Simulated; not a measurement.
# O4Cl2Mo2Bi2, r2SCAN +U: a self-consistent calculation at fixed positions

Program: an electronic-structure code (development build), plane waves with its own PAW datasets. The cell is a known structure type with other elements put in, at an estimated volume. It was generated, and needn't be a real material.

## Input

Lengths are in Å, energies in eV and positions fractional. Keys for the starting density, mixing and convergence are left out.

```yaml
crystal:
  lattice:
    - [7.370551, 0.0, 0.0]
    - [0.0, 4.021175, 0.0]
    - [-1.176386, 0.0, 5.767152]
  atoms:
    - { symbol: O, position: [0.864, 0.25, 0.513] }
    - { symbol: O, position: [0.136, 0.75, 0.487] }
    - { symbol: O, position: [0.4, 0.25, 0.555] }
    - { symbol: O, position: [0.6, 0.75, 0.445] }
    - { symbol: Cl, position: [0.8182, 0.75, 0.036] }
    - { symbol: Cl, position: [0.1818, 0.25, 0.964] }
    - { symbol: Mo, position: [0.9092, 0.75, 0.6637], spin: 2.0 }
    - { symbol: Mo, position: [0.0908, 0.25, 0.3363], spin: -2.0 }
    - { symbol: Bi, position: [0.5954, 0.25, 0.3101] }
    - { symbol: Bi, position: [0.4046, 0.75, 0.6899] }
kpoints:
  mp_grid: { grid: [3, 5, 3], shift: [0.0, 0.0, 0.0] }
magnetization:
  spin_polarized: true
scf:
  occupations: { method: methfessel_paxton, width: 0.2577 }
hamiltonian:
  pseudopotentials: { kind: paw }
  xc: r2scan
  hubbard:
    projectors: all-electron-ortho-atomic
    sites:
      - { species: Mo, l: d, u_eff: 1.97 }
      - { species: Cl, l: p, u_eff: 0.0 }
    v: [{ species: [Mo, Cl], l: [d, p], v: 1.09, r_cut: 2.9 }]
basis:
  ecutwfc: 500
```

## Result

- Free energy: -39195.2465 eV per cell, -3919.5246 eV per atom (its zero depends on the PAW datasets)
- Energy extrapolated to zero smearing: -39195.2470 eV per cell
- Valence electrons: 96
- k-points at the start of the run: 15
- Spin: collinear
- Total spin moment of the cell: about 0.0 μB

Electrons near each atom are the smooth valence density's integral over a sphere (radii in Å: O 0.95, Cl 1.28, Mo 1.40, Bi 1.40). The spheres may overlap, only waves up to 11 Å⁻¹ are summed, and the values aren't ionic charges. The spin moments are the program's own, from other spheres that don't overlap.

| Atom | Electrons | Spin moment, μB |
|---|---|---|
| O 1 | 5.80 | 0.02 |
| O 2 | 5.80 | -0.02 |
| O 3 | 5.79 | -0.03 |
| O 4 | 5.79 | 0.03 |
| Cl 5 | 6.31 | 0.01 |
| Cl 6 | 6.31 | -0.01 |
| Mo 7 | 12.52 | 2.18 |
| Mo 8 | 12.52 | -2.18 |
| Bi 9 | 12.89 | 0.00 |
| Bi 10 | 12.89 | 0.00 |

Long-wave Fourier components of the smooth valence density, as its integral over the cell times exp(-iG·r), in electrons:

| h k l | d, Å | Re | Im |
|---|---|---|---|
| 1 0 0 | 7.222 | 2.83 | 0.00 |
| 0 0 1 | 5.767 | -31.1 | 0.00 |
| 1 0 -1 | 5.022 | -2.53 | 0.00 |
| 1 0 1 | 4.123 | 7.63 | 0.00 |
| 2 0 0 | 3.611 | 10.3 | 0.00 |
| 1 1 0 | 3.513 | -5.54 | 0.00 |
| 1 -1 0 | 3.513 | 5.54 | 0.00 |
| 2 0 -1 | 3.379 | 18.5 | 0.00 |
| 0 1 1 | 3.299 | -24.8 | 0.00 |
| 0 1 -1 | 3.299 | 24.8 | 0.00 |
| 1 1 -1 | 3.139 | -6.84 | 0.00 |
| 1 -1 -1 | 3.139 | 6.84 | 0.00 |
| 1 0 -2 | 2.884 | 4.21 | 0.00 |
| 0 0 2 | 2.884 | 3.52 | 0.00 |

This state isn't known to be the ground state.
